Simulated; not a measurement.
# TbRh, PBE: a self-consistent calculation at fixed positions

Program: an electronic-structure code (development build), plane waves with its own PAW datasets. The cell matches entry 2310184 of the Crystallography Open Database, at 0.992 times its volume per atom.

## Input

Lengths are in Å, energies in eV and positions fractional. Keys for the starting density, mixing and convergence are left out.

```yaml
crystal:
  lattice:
    - [3.40753345, 0.0, 0.0]
    - [0.0, 3.40753345, 0.0]
    - [0.0, 0.0, 3.40753345]
  atoms:
    - { symbol: Tb, position: [0.5, 0.5, 0.5], spin: 6.0 }
    - { symbol: Rh, position: [0.0, 0.0, 0.0], spin: 1.0 }
kpoints:
  mp_grid: { grid: [5, 5, 5], shift: [0.0, 0.0, 0.0] }
magnetization:
  spin_polarized: true
scf:
  occupations: { method: fermi_dirac }
hamiltonian:
  pseudopotentials: { kind: paw }
  xc: pbe
basis:
  ecutwfc: 420
```

## Result

- Free energy: -16348.2843 eV per cell, -8174.1422 eV per atom (its zero depends on the PAW datasets)
- Energy extrapolated to zero smearing: -16348.2070 eV per cell
- Valence electrons: 36
- k-points at the start of the run: 63 (the crystal's symmetry wasn't imposed)
- Spin: collinear
- Total spin moment of the cell: about 6.0 μB

Electrons near each atom are the smooth valence density's integral over a sphere (radii in Å: Tb 1.40, Rh 1.40). The spheres may overlap, only waves up to 11 Å⁻¹ are summed, and the values aren't ionic charges. The spin moments are the program's own, from other spheres that don't overlap.

| Atom | Electrons | Spin moment, μB |
|---|---|---|
| Tb 1 | 16.89 | 5.91 |
| Rh 2 | 16.25 | 0.04 |

Long-wave Fourier components of the smooth valence density, as its integral over the cell times exp(-iG·r), in electrons:

| h k l | d, Å | Re | Im |
|---|---|---|---|
| 0 0 1 | 3.408 | -0.77 | 0.00 |
| 0 1 0 | 3.408 | -0.77 | 0.00 |
| 1 0 0 | 3.408 | -0.77 | 0.00 |
| 0 1 1 | 2.409 | 18.0 | 0.00 |
| 0 1 -1 | 2.409 | 18.0 | 0.00 |
| 1 0 1 | 2.409 | 18.0 | 0.00 |
| 1 0 -1 | 2.409 | 18.0 | 0.00 |
| 1 1 0 | 2.409 | 18.0 | 0.00 |
| 1 -1 0 | 2.409 | 18.0 | 0.00 |
| 1 1 1 | 1.967 | -1.02 | 0.00 |
| 1 1 -1 | 1.967 | -1.03 | 0.00 |
| 1 -1 1 | 1.967 | -1.02 | 0.00 |
| 1 -1 -1 | 1.967 | -1.02 | 0.00 |
| 0 0 2 | 1.704 | 10.9 | 0.00 |

This state isn't known to be the ground state. An open f shell has many self-consistent states, and a run often ends in a higher one.
